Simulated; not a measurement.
# EuReO6Ba2, a composed functional: a self-consistent calculation at fixed positions

Program: an electronic-structure code (development build), plane waves with its own PAW datasets. The cell is a slab in vacuum. It was generated, and needn't be a real material.

## Input

Lengths are in Å, energies in eV and positions fractional. Keys for the starting density, mixing and convergence are left out.

```yaml
crystal:
  lattice:
    - [5.982633, 0.0, 0.0]
    - [-2.48042, 5.087546, 0.0]
    - [0.0, 0.0, 16.875393]
  atoms:
    - { symbol: Eu, position: [0.678594, 0.296123, 0.185697], spin: 7.0 }
    - { symbol: Re, position: [0.047364, 0.962999, 0.035753], spin: 2.0 }
    - { symbol: O, position: [0.491446, 0.969385, 0.260529], spin: 0.0 }
    - { symbol: O, position: [0.85877, 0.116446, 0.108705], spin: 0.0 }
    - { symbol: O, position: [0.857556, 0.624269, 0.110931], spin: 0.0 }
    - { symbol: O, position: [0.497301, 0.462561, 0.258907], spin: 0.0 }
    - { symbol: O, position: [0.359343, 0.123498, 0.110323], spin: 0.0 }
    - { symbol: O, position: [0.008624, 0.468977, 0.257555], spin: 0.0 }
    - { symbol: Ba, position: [0.36064, 0.628392, 0.115525], spin: 0.0 }
    - { symbol: Ba, position: [0.011756, 0.970324, 0.261375], spin: 0.0 }
kpoints:
  mp_grid: { grid: [4, 4, 1], shift: [0.0, 0.5, 0.0] }
magnetization:
  spin_polarized: true
scf:
  occupations: { method: fermi_dirac, width: 0.0291 }
hamiltonian:
  pseudopotentials: { kind: paw }
  xc:
    exchange: { pbe: { weight: 1.0, kappa: 0.981, mu: 0.178 } }
    correlation: pbe
basis:
  ecutwfc: 420
```

## Result

- Free energy: -34735.7622 eV per cell, -3473.5762 eV per atom (its zero depends on the PAW datasets)
- Energy extrapolated to zero smearing: -34735.7521 eV per cell
- Valence electrons: 88
- k-points at the start of the run: 8
- Spin: collinear
- Total spin moment of the cell: about 8.0 μB

Electrons near each atom are the smooth valence density's integral over a sphere (radii in Å: Eu 1.40, Re 1.40, O 0.95, Ba 1.40). The spheres may overlap, only waves up to 11 Å⁻¹ are summed, and the values aren't ionic charges. The spin moments are the program's own, from other spheres that don't overlap.

| Atom | Electrons | Spin moment, μB |
|---|---|---|
| Eu 1 | 15.38 | 5.52 |
| Re 2 | 13.23 | 1.79 |
| O 3 | 5.47 | -0.57 |
| O 4 | 5.57 | 0.06 |
| O 5 | 5.59 | 0.02 |
| O 6 | 5.46 | -0.58 |
| O 7 | 5.61 | 0.04 |
| O 8 | 5.48 | -0.49 |
| Ba 9 | 7.35 | 0.02 |
| Ba 10 | 7.32 | 0.01 |

Long-wave Fourier components of the smooth valence density, as the integral over the cell of the density times exp(-iG·r), in electrons:

| h k l | d, Å | Re | Im |
|---|---|---|---|
| 0 0 1 | 16.875 | 40.0 | -63.8 |
| 0 0 2 | 8.438 | -20.1 | -39.6 |
| 0 0 3 | 5.625 | -11.3 | 0.31 |
| 1 0 0 | 5.378 | 5.75 | 6.83 |
| 1 0 1 | 5.124 | 16.9 | 3.72 |
| 1 0 -1 | 5.124 | -0.27 | -1.47 |
| 0 1 0 | 5.088 | 8.03 | -9.36 |
| 1 -1 0 | 4.928 | 0.74 | -14.6 |
| 0 1 1 | 4.871 | -1.18 | -1.31 |
| 0 1 -1 | 4.871 | 19.6 | -2.58 |
| 1 -1 1 | 4.730 | -3.60 | -2.43 |
| 1 -1 -1 | 4.730 | 15.1 | -14.8 |
| 1 0 2 | 4.535 | 19.8 | -9.62 |
| 1 0 -2 | 4.535 | 6.45 | -9.15 |

This state isn't known to be the ground state.
